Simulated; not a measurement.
# LuFeMnO4, r2SCAN: a self-consistent calculation at fixed positions

Program: an electronic-structure code (development build), plane waves with its own PAW datasets. The cell is a crystal's, with a point defect. It was generated, and needn't be a real material.

## Input

Lengths are in Å, energies in eV and positions fractional. Keys for the starting density, mixing and convergence are left out.

```yaml
crystal:
  lattice:
    - [3.383249, -0.042943, 0.026577]
    - [-1.728814, 2.893076, -0.037849]
    - [0.089885, -1.983859, 8.24053]
  atoms:
    - { symbol: Lu, position: [0.000296, 0.035881, 0.999409] }
    - { symbol: Fe, position: [0.246847, 0.438914, 0.65039] }
    - { symbol: Mn, position: [0.791854, 0.585051, 0.348781] }
    - { symbol: O, position: [0.110315, 0.25158, 0.379384] }
    - { symbol: O, position: [0.8506, 0.72328, 0.610333] }
    - { symbol: O, position: [0.263424, 0.55197, 0.867105] }
    - { symbol: O, position: [0.689049, 0.402797, 0.127577] }
kpoints:
  mp_grid: { grid: [6, 6, 3], shift: [0.5, 0.0, 0.5] }
magnetization:
  spin_polarized: false
scf:
  occupations: { method: cold, width: 0.2424 }
  lower_state_search: "off"
hamiltonian:
  pseudopotentials: { kind: paw }
  xc: r2scan
basis:
  ecutwfc: 500
```

## Result

- Free energy: -25410.1187 eV per cell, -3630.0170 eV per atom (its zero depends on the PAW datasets)
- Energy extrapolated to zero smearing: -25410.1401 eV per cell
- Valence electrons: 80
- k-points at the start of the run: 54
- Spin: not polarised

Electrons near each atom are the smooth valence density's integral over a sphere (radii in Å: Lu 1.40, Fe 1.40, Mn 1.40, O 0.95). The spheres may overlap, only waves up to 11 Å⁻¹ are summed, and the values aren't ionic charges.

| Atom | Electrons |
|---|---|
| Lu 1 | 23.25 |
| Fe 2 | 16.46 |
| Mn 3 | 15.29 |
| O 4 | 5.73 |
| O 5 | 5.72 |
| O 6 | 5.87 |
| O 7 | 5.87 |

Long-wave Fourier components of the smooth valence density, as the integral over the cell of the density times exp(-iG·r), in electrons:

| h k l | d, Å | Re | Im |
|---|---|---|---|
| 0 0 1 | 8.223 | 5.62 | 0.74 |
| 0 0 2 | 4.111 | 12.6 | -0.83 |
| 1 -1 0 | 2.919 | 27.0 | 4.65 |
| 1 -1 1 | 2.881 | -11.6 | 4.18 |
| 1 0 0 | 2.864 | 23.5 | -0.99 |
| 0 1 -1 | 2.857 | 23.7 | -3.10 |
| 1 0 -1 | 2.804 | -9.50 | 1.67 |
| 0 1 0 | 2.786 | -11.0 | -3.88 |
| 0 0 3 | 2.741 | 34.1 | 0.76 |
| 1 -1 -1 | 2.636 | 23.8 | 1.94 |
| 0 1 -2 | 2.619 | 25.5 | -5.12 |
| 1 0 1 | 2.616 | 26.7 | -1.51 |
| 1 -1 2 | 2.555 | 17.8 | 1.44 |
| 1 0 -2 | 2.483 | 19.9 | -3.02 |

This state isn't known to be the ground state. Spin polarisation was switched off, and a magnetic state may lie much lower.
